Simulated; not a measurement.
# Ga2Al6, r2SCAN: a self-consistent calculation at fixed positions

Program: an electronic-structure code (development build), plane waves with its own PAW datasets. The system is an isolated atom, molecule or cluster in a periodic box.

## Input

Lengths are in Å, energies in eV and positions fractional. Keys for the starting density, mixing and convergence are left out.

```yaml
crystal:
  lattice:
    - [14.283294, 0.0, 0.0]
    - [0.0, 14.283294, 0.0]
    - [0.0, 0.0, 14.283294]
  atoms:
    - { symbol: Ga, position: [0.549677059, 0.365122835, 0.598066633] }
    - { symbol: Al, position: [0.446593127, 0.365122835, 0.3834809] }
    - { symbol: Al, position: [0.5, 0.5, 0.5] }
    - { symbol: Ga, position: [0.549677059, 0.634877165, 0.598066633] }
    - { symbol: Al, position: [0.446593127, 0.634877165, 0.3834809] }
    - { symbol: Al, position: [0.303799268, 0.5, 0.44174045] }
    - { symbol: Al, position: [0.642793859, 0.365122835, 0.44174045] }
    - { symbol: Al, position: [0.642793859, 0.634877165, 0.44174045] }
kpoints:
  mp_grid: { grid: [1, 1, 1], shift: [0.0, 0.0, 0.0] }
magnetization:
  spin_polarized: false
scf:
  occupations: { method: fermi_dirac }
  lower_state_search: "off"
hamiltonian:
  pseudopotentials: { kind: paw }
  xc: r2scan
basis:
  ecutwfc: 500
```

## Result

- Free energy: -10810.4963 eV per cell, -1351.3120 eV per atom (its zero depends on the PAW datasets)
- Energy extrapolated to zero smearing: -10810.3481 eV per cell
- Valence electrons: 44
- k-points at the start of the run: 1
- Spin: not polarised

Electrons near each atom are the smooth valence density's integral over a sphere (radii in Å: Ga 1.40, Al 1.40). The spheres may overlap, only waves up to 11 Å⁻¹ are summed, and the values aren't ionic charges.

| Atom | Electrons |
|---|---|
| Ga 1 | 11.75 |
| Al 2 | 1.69 |
| Al 3 | 2.20 |
| Ga 4 | 11.75 |
| Al 5 | 1.69 |
| Al 6 | 1.62 |
| Al 7 | 1.69 |
| Al 8 | 1.69 |

Long-wave Fourier components of the smooth valence density, as its integral over the cell times exp(-iG·r), in electrons:

| h k l | d, Å | Re | Im |
|---|---|---|---|
| 0 0 1 | 14.283 | -35.4 | 8.02 |
| 0 1 0 | 14.283 | -29.8 | 0.00 |
| 1 0 0 | 14.283 | -36.6 | 7.70 |
| 0 1 1 | 10.100 | 24.2 | -5.14 |
| 0 1 -1 | 10.100 | 24.2 | 5.14 |
| 1 0 1 | 10.100 | 24.3 | -15.5 |
| 1 0 -1 | 10.100 | 34.4 | 2.55 |
| 1 1 0 | 10.100 | 24.5 | -4.14 |
| 1 -1 0 | 10.100 | 24.5 | -4.14 |
| 1 1 1 | 8.246 | -16.3 | 9.40 |
| 1 1 -1 | 8.246 | -23.3 | -2.48 |
| 1 -1 1 | 8.246 | -16.3 | 9.40 |
| 1 -1 -1 | 8.246 | -23.3 | -2.48 |
| 0 0 2 | 7.142 | 15.5 | -13.9 |

This state isn't known to be the ground state.
